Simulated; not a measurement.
# GdNi, r2SCANh: a self-consistent calculation at fixed positions

Program: an electronic-structure code (development build), plane waves with its own PAW datasets. The cell is a crystal's, with a point defect. It was generated, and needn't be a real material.

## Input

Lengths are in Å, energies in eV and positions fractional. Keys for the starting density, mixing and convergence are left out.

```yaml
crystal:
  lattice:
    - [3.396472, -0.047668, -0.010762]
    - [-0.047668, 3.425144, 0.027758]
    - [-0.010762, 0.027758, 3.393004]
  atoms:
    - { symbol: Gd, position: [0.100616, 0.008443, 0.996513], spin: 7.0 }
    - { symbol: Ni, position: [0.568069, 0.409606, 0.535512], spin: 2.0 }
kpoints:
  mp_grid: { grid: [3, 3, 3], shift: [0, 0, 0] }
magnetization:
  spin_polarized: true
scf:
  occupations: { method: fermi_dirac }
hamiltonian:
  pseudopotentials: { kind: paw }
  xc: r2scanh
basis:
  ecutwfc: 500
```

## Result

The hybrid ran on the mesh above. Its free energy and density were then corrected to a 5×5×5 mesh, by adding the change that an r2SCAN run showed between the two meshes.

- Free energy: -15189.7461 eV per cell, -7594.8731 eV per atom (its zero depends on the PAW datasets)
- Valence electrons: 36
- k-points at the start of the run: 14
- Spin: collinear
- Total spin moment of the cell: about 7.1 μB

Electrons near each atom are the smooth valence density's integral over a sphere (radii in Å: Gd 1.40, Ni 1.38). The spheres may overlap, only waves up to 11 Å⁻¹ are summed, and the values aren't ionic charges. The spin moments are the program's own, from other spheres that don't overlap.

| Atom | Electrons | Spin moment, μB |
|---|---|---|
| Gd 1 | 15.82 | 7.12 |
| Ni 2 | 17.64 | 0.40 |

Long-wave Fourier components of the smooth valence density, as its integral over the cell times exp(-iG·r), in electrons:

| h k l | d, Å | Re | Im |
|---|---|---|---|
| 0 1 0 | 3.424 | -0.71 | -8.47 |
| 1 0 0 | 3.395 | -3.96 | -0.77 |
| 0 0 1 | 3.393 | -2.68 | 3.47 |
| 1 -1 0 | 2.445 | 13.7 | -14.9 |
| 0 1 1 | 2.430 | 19.8 | 3.84 |
| 1 0 -1 | 2.407 | 18.4 | -7.47 |
| 1 0 1 | 2.393 | 16.3 | -12.0 |
| 0 1 -1 | 2.391 | 16.6 | 7.94 |
| 1 1 0 | 2.378 | 18.2 | -3.48 |
| 1 -1 -1 | 1.999 | -2.06 | 3.57 |
| 1 -1 1 | 1.969 | 1.89 | 6.27 |
| 1 1 1 | 1.954 | -5.20 | -3.05 |
| 1 1 -1 | 1.941 | -4.71 | -7.69 |
| 0 2 0 | 1.712 | 8.66 | 7.78 |

This state isn't known to be the ground state.
